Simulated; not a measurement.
# Bi4Sb2Ga, PBE: a self-consistent calculation at fixed positions

Program: an electronic-structure code (development build), plane waves with its own PAW datasets. The cell is a crystal's, with a point defect. It was generated, and needn't be a real material.

## Input

Lengths are in Å, energies in eV and positions fractional. Keys for the starting density, mixing and convergence are left out.

```yaml
crystal:
  lattice:
    - [2.177596, 3.794564, 0.07424]
    - [-2.039416, 3.714786, 0.015804]
    - [0.137884, -2.339472, 13.451079]
  atoms:
    - { symbol: Bi, position: [0.131151, 0.179257, 0.440875] }
    - { symbol: Bi, position: [0.854559, 0.850645, 0.581925] }
    - { symbol: Bi, position: [0.3128, 0.32541, 0.859413] }
    - { symbol: Bi, position: [0.720843, 0.723421, 0.129203] }
    - { symbol: Sb, position: [0.000344, 0.9374, 0.035721] }
    - { symbol: Sb, position: [0.361503, 0.501544, 0.279168] }
    - { symbol: Ga, position: [0.553124, 0.566608, 0.694821] }
kpoints:
  mp_grid: { grid: [5, 5, 2], shift: [0.0, 0.0, 0.5] }
magnetization:
  spin_polarized: false
scf:
  occupations: { method: fermi_dirac }
  lower_state_search: "off"
hamiltonian:
  pseudopotentials: { kind: paw }
  xc: pbe
basis:
  ecutwfc: 420
```

## Result

- Free energy: -66335.0502 eV per cell, -9476.4357 eV per atom (its zero depends on the PAW datasets)
- Energy extrapolated to zero smearing: -66334.9816 eV per cell
- Valence electrons: 103
- k-points at the start of the run: 25
- Spin: not polarised

Electrons near each atom are the smooth valence density's integral over a sphere (radii in Å: Bi 1.40, Sb 1.40, Ga 1.40). The spheres may overlap, only waves up to 11 Å⁻¹ are summed, and the values aren't ionic charges.

| Atom | Electrons |
|---|---|
| Bi 1 | 12.81 |
| Bi 2 | 12.89 |
| Bi 3 | 12.68 |
| Bi 4 | 13.07 |
| Sb 5 | 13.32 |
| Sb 6 | 13.00 |
| Ga 7 | 11.79 |

Long-wave Fourier components of the smooth valence density, as its integral over the cell times exp(-iG·r), in electrons:

| h k l | d, Å | Re | Im |
|---|---|---|---|
| 0 0 1 | 13.475 | 0.26 | -3.01 |
| 0 0 2 | 6.737 | 3.37 | -11.1 |
| 0 0 3 | 4.492 | 1.31 | -3.58 |
| 1 0 0 | 3.729 | 1.16 | -3.45 |
| 1 1 -1 | 3.728 | 1.96 | 7.49 |
| 1 1 0 | 3.704 | 2.25 | 9.27 |
| 1 0 -1 | 3.648 | 3.36 | 6.78 |
| 0 1 0 | 3.599 | -6.04 | 8.04 |
| 0 1 -1 | 3.568 | -1.74 | 6.26 |
| 1 0 1 | 3.543 | -3.48 | -4.55 |
| 1 1 -2 | 3.491 | -3.42 | 2.15 |
| 1 1 1 | 3.434 | 0.67 | 6.99 |
| 0 1 1 | 3.393 | 5.05 | 2.96 |
| 0 0 4 | 3.369 | -5.33 | -6.05 |

This state isn't known to be the ground state.
